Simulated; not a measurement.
# TeIBi, PBEsol with spin-orbit coupling: a self-consistent calculation at fixed positions

Program: an electronic-structure code (development build), plane waves with its own PAW datasets. The cell is strained, with displaced atoms. It was generated, and needn't be a real material.

## Input

Lengths are in Å, energies in eV and positions fractional. Keys for the starting density, mixing and convergence are left out.

```yaml
crystal:
  lattice:
    - [4.323215, 0.063138, 0.032572]
    - [-2.106928, 3.711338, -0.082719]
    - [0.051226, -0.120642, 6.663145]
  atoms:
    - { symbol: Te, position: [0.722882, 0.316888, 0.408407] }
    - { symbol: I, position: [0.379985, 0.681234, 0.708204] }
    - { symbol: Bi, position: [0.016887, 0.032208, 0.021409] }
kpoints:
  mp_grid: { grid: [5, 5, 3], shift: [0.0, 0.5, 0.0] }
magnetization:
  noncollinear: true
  spin_orbit: true
scf:
  occupations: { method: fermi_dirac }
hamiltonian:
  pseudopotentials: { kind: paw_fr }
  xc: pbesol
basis:
  ecutwfc: 420
```

## Result

- Free energy: -26621.7755 eV per cell, -8873.9252 eV per atom (its zero depends on the PAW datasets)
- Energy extrapolated to zero smearing: -26621.7491 eV per cell
- Valence electrons: 48
- k-points at the start of the run: 38
- Spin: spinor wavefunctions, with every site's spin moment under 0.01 μB

Electrons near each atom are the smooth valence density's integral over a sphere (radii in Å: Te 1.40, I 1.40, Bi 1.40). The spheres may overlap, only waves up to 11 Å⁻¹ are summed, and the values aren't ionic charges.

| Atom | Electrons |
|---|---|
| Te 1 | 13.95 |
| I 2 | 15.01 |
| Bi 3 | 12.70 |

Long-wave Fourier components of the smooth valence density, as its integral over the cell times exp(-iG·r), in electrons:

| h k l | d, Å | Re | Im |
|---|---|---|---|
| 0 0 1 | 6.659 | -3.01 | 5.03 |
| 1 0 0 | 3.791 | -0.93 | 1.76 |
| 0 1 0 | 3.740 | -0.04 | -1.25 |
| 1 -1 0 | 3.695 | -3.33 | 5.96 |
| 0 0 2 | 3.330 | 3.03 | 1.58 |
| 0 1 -1 | 3.312 | 27.9 | 6.78 |
| 1 0 -1 | 3.300 | -0.50 | 0.53 |
| 1 0 1 | 3.288 | 24.4 | -15.2 |
| 1 -1 1 | 3.275 | 3.49 | 2.96 |
| 0 1 1 | 3.212 | -1.78 | 0.19 |
| 1 -1 -1 | 3.188 | 28.5 | 2.69 |
| 0 1 -2 | 2.533 | -2.29 | -8.14 |
| 1 -1 2 | 2.513 | 14.0 | -14.5 |
| 1 0 -2 | 2.507 | 21.0 | 7.33 |

This state isn't known to be the ground state.
